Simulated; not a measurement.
# Sb2Se6, PBE: a self-consistent calculation at fixed positions

Program: an electronic-structure code (development build), plane waves with its own PAW datasets. The cell is a known structure type with other elements put in, at an estimated volume. It was generated, and needn't be a real material.

## Input

Lengths are in Å, energies in eV and positions fractional. Keys for the starting density, mixing and convergence are left out.

```yaml
crystal:
  lattice:
    - [3.25016, 5.629442, 0.0]
    - [-3.25016, 5.629442, 0.0]
    - [0.0, -3.752962, 6.054223]
  atoms:
    - { symbol: Sb, position: [0.182, 0.182, 0.546] }
    - { symbol: Sb, position: [0.818, 0.818, 0.454] }
    - { symbol: Se, position: [0.422, 0.0785, 0.2415] }
    - { symbol: Se, position: [0.741, 0.422, 0.2415] }
    - { symbol: Se, position: [0.0785, 0.741, 0.2415] }
    - { symbol: Se, position: [0.578, 0.9215, 0.7585] }
    - { symbol: Se, position: [0.259, 0.578, 0.7585] }
    - { symbol: Se, position: [0.9215, 0.259, 0.7585] }
kpoints:
  mp_grid: { grid: [4, 4, 3], shift: [0.5, 0.5, 0.0] }
magnetization:
  spin_polarized: false
scf:
  occupations: { method: fermi_dirac }
  lower_state_search: "off"
hamiltonian:
  pseudopotentials: { kind: paw }
  xc: pbe
basis:
  ecutwfc: 420
```

## Result

- Free energy: -45781.3755 eV per cell, -5722.6719 eV per atom (its zero depends on the PAW datasets)
- Energy extrapolated to zero smearing: -45781.2420 eV per cell
- Valence electrons: 126
- k-points at the start of the run: 24
- Spin: not polarised

Electrons near each atom are the smooth valence density's integral over a sphere (radii in Å: Sb 1.40, Se 1.40). The spheres may overlap, only waves up to 11 Å⁻¹ are summed, and the values aren't ionic charges.

| Atom | Electrons |
|---|---|
| Sb 1 | 13.19 |
| Sb 2 | 13.19 |
| Se 3 | 14.91 |
| Se 4 | 14.91 |
| Se 5 | 14.91 |
| Se 6 | 14.91 |
| Se 7 | 14.91 |
| Se 8 | 14.91 |

Long-wave Fourier components of the smooth valence density, as its integral over the cell times exp(-iG·r), in electrons:

| h k l | d, Å | Re | Im |
|---|---|---|---|
| 0 0 1 | 6.054 | -19.8 | 0.00 |
| 0 1 0 | 5.377 | 8.45 | 0.00 |
| 1 0 0 | 5.377 | 8.45 | 0.00 |
| 1 1 -1 | 5.377 | 8.45 | 0.00 |
| 1 1 0 | 4.785 | -16.8 | 0.00 |
| 0 1 -1 | 4.785 | -16.8 | 0.00 |
| 1 0 -1 | 4.785 | -16.8 | 0.00 |
| 0 1 1 | 3.534 | -1.42 | 0.00 |
| 1 0 1 | 3.534 | -1.41 | 0.00 |
| 1 1 -2 | 3.534 | -1.42 | 0.00 |
| 1 2 -1 | 3.250 | -15.4 | 0.00 |
| 1 -1 0 | 3.250 | -15.4 | 0.00 |
| 2 1 -1 | 3.250 | -15.4 | 0.00 |
| 0 1 -2 | 3.052 | 16.1 | 0.00 |

This state isn't known to be the ground state.
